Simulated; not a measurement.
# O2LiW, r2SCAN with spin-orbit coupling: a self-consistent calculation at fixed positions

Program: an electronic-structure code (development build), plane waves with its own PAW datasets. The cell is a known structure type with other elements put in, at an estimated volume. It was generated, and needn't be a real material.

## Input

Lengths are in Å, energies in eV and positions fractional. Keys for the starting density, mixing and convergence are left out.

```yaml
crystal:
  lattice:
    - [2.969444, 0.0, 0.0]
    - [-1.484722, 2.571615, 0.0]
    - [0.0, -1.714406, 4.923863]
  atoms:
    - { symbol: O, position: [0.2416, 0.4832, 0.7248] }
    - { symbol: O, position: [0.7584, 0.5168, 0.2752] }
    - { symbol: Li, position: [0.0, 0.0, 0.0] }
    - { symbol: W, position: [0.5, 0.0, 0.5], spin: 1, spin_axis: [0.0, -0.32882, 0.94439] }
kpoints:
  mp_grid: { grid: [7, 7, 4], shift: [0.0, 0.0, 0.0] }
magnetization:
  noncollinear: true
  spin_orbit: true
scf:
  occupations: { method: fermi_dirac }
hamiltonian:
  pseudopotentials: { kind: paw_fr }
  xc: r2scan
basis:
  ecutwfc: 500
```

## Result

- Free energy: -11716.1177 eV per cell, -2929.0294 eV per atom (its zero depends on the PAW datasets)
- Energy extrapolated to zero smearing: -11716.0932 eV per cell
- Valence electrons: 29
- k-points at the start of the run: 60
- Spin: spinor wavefunctions, with every site's spin moment under 0.01 μB

Electrons near each atom are the smooth valence density's integral over a sphere (radii in Å: O 0.95, Li 1.40, W 1.40). The spheres may overlap, only waves up to 11 Å⁻¹ are summed, and the values aren't ionic charges.

| Atom | Electrons |
|---|---|
| O 1 | 5.89 |
| O 2 | 5.89 |
| Li 3 | 3.11 |
| W 4 | 13.23 |

Long-wave Fourier components of the smooth valence density, as its integral over the cell times exp(-iG·r), in electrons:

| h k l | d, Å | Re | Im |
|---|---|---|---|
| 0 0 1 | 4.924 | -10.0 | 0.00 |
| 0 1 -1 | 2.534 | -3.90 | 0.00 |
| 1 0 0 | 2.534 | -3.90 | 0.00 |
| 1 -1 0 | 2.534 | -3.90 | 0.00 |
| 0 0 2 | 2.462 | 0.03 | 0.00 |
| 0 1 0 | 2.429 | -0.31 | 0.00 |
| 1 0 -1 | 2.429 | -0.31 | 0.00 |
| 1 -1 1 | 2.429 | -0.31 | 0.00 |
| 1 0 1 | 2.110 | 12.3 | 0.00 |
| 1 -1 -1 | 2.110 | 12.3 | 0.00 |
| 0 1 -2 | 2.110 | 12.3 | 0.00 |
| 0 1 1 | 1.940 | -0.83 | 0.00 |
| 1 0 -2 | 1.940 | -0.83 | 0.00 |
| 1 -1 2 | 1.940 | -0.83 | 0.00 |

This state isn't known to be the ground state.
